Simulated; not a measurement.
# Au2YSi2, PBE: a self-consistent calculation at fixed positions

Program: an electronic-structure code (development build), plane waves with its own PAW datasets. The cell is a known structure type with other elements put in, at an estimated volume. It was generated, and needn't be a real material.

## Input

Lengths are in Å, energies in eV and positions fractional. Keys for the starting density, mixing and convergence are left out.

```yaml
crystal:
  lattice:
    - [0.0, 4.36167, 0.0]
    - [4.36167, 0.0, 0.0]
    - [2.180835, 2.180835, -5.247249]
  atoms:
    - { symbol: Au, position: [0.75, 0.25, 0.5] }
    - { symbol: Au, position: [0.25, 0.75, 0.5] }
    - { symbol: "Y", position: [0.0, 0.0, 0.0] }
    - { symbol: Si, position: [0.3881, 0.3881, 0.2238] }
    - { symbol: Si, position: [0.6119, 0.6119, 0.7762] }
kpoints:
  mp_grid: { grid: [5, 5, 4], shift: [0.0, 0.0, 0.5] }
magnetization:
  spin_polarized: false
scf:
  occupations: { method: fermi_dirac }
  lower_state_search: "off"
hamiltonian:
  pseudopotentials: { kind: paw }
  xc: pbe
basis:
  ecutwfc: 420
```

## Result

- Free energy: -31421.7171 eV per cell, -6284.3434 eV per atom (its zero depends on the PAW datasets)
- Energy extrapolated to zero smearing: -31421.7040 eV per cell
- Valence electrons: 57
- k-points at the start of the run: 30
- Spin: not polarised

Electrons near each atom are the smooth valence density's integral over a sphere (radii in Å: Au 1.40, Y 1.40, Si 1.40). The spheres may overlap, only waves up to 11 Å⁻¹ are summed, and the values aren't ionic charges.

| Atom | Electrons |
|---|---|
| Au 1 | 17.93 |
| Au 2 | 17.93 |
| Y 3 | 8.71 |
| Si 4 | 3.43 |
| Si 5 | 3.43 |

Long-wave Fourier components of the smooth valence density, as its integral over the cell times exp(-iG·r), in electrons:

| h k l | d, Å | Re | Im |
|---|---|---|---|
| 0 0 1 | 5.247 | -23.0 | 0.00 |
| 0 1 0 | 4.028 | 3.85 | 0.00 |
| 0 1 1 | 4.028 | 3.85 | 0.00 |
| 1 0 0 | 4.028 | 3.85 | 0.00 |
| 1 0 1 | 4.028 | 3.85 | 0.00 |
| 1 1 1 | 3.084 | -16.4 | 0.00 |
| 1 -1 0 | 3.084 | -16.4 | 0.00 |
| 0 1 2 | 2.729 | 5.32 | 0.00 |
| 0 1 -1 | 2.729 | 5.32 | 0.00 |
| 1 0 2 | 2.729 | 5.32 | 0.00 |
| 1 0 -1 | 2.729 | 5.32 | 0.00 |
| 1 1 0 | 2.659 | 25.5 | 0.00 |
| 1 1 2 | 2.659 | 25.5 | 0.00 |
| 1 -1 1 | 2.659 | 25.5 | 0.00 |

This state isn't known to be the ground state.
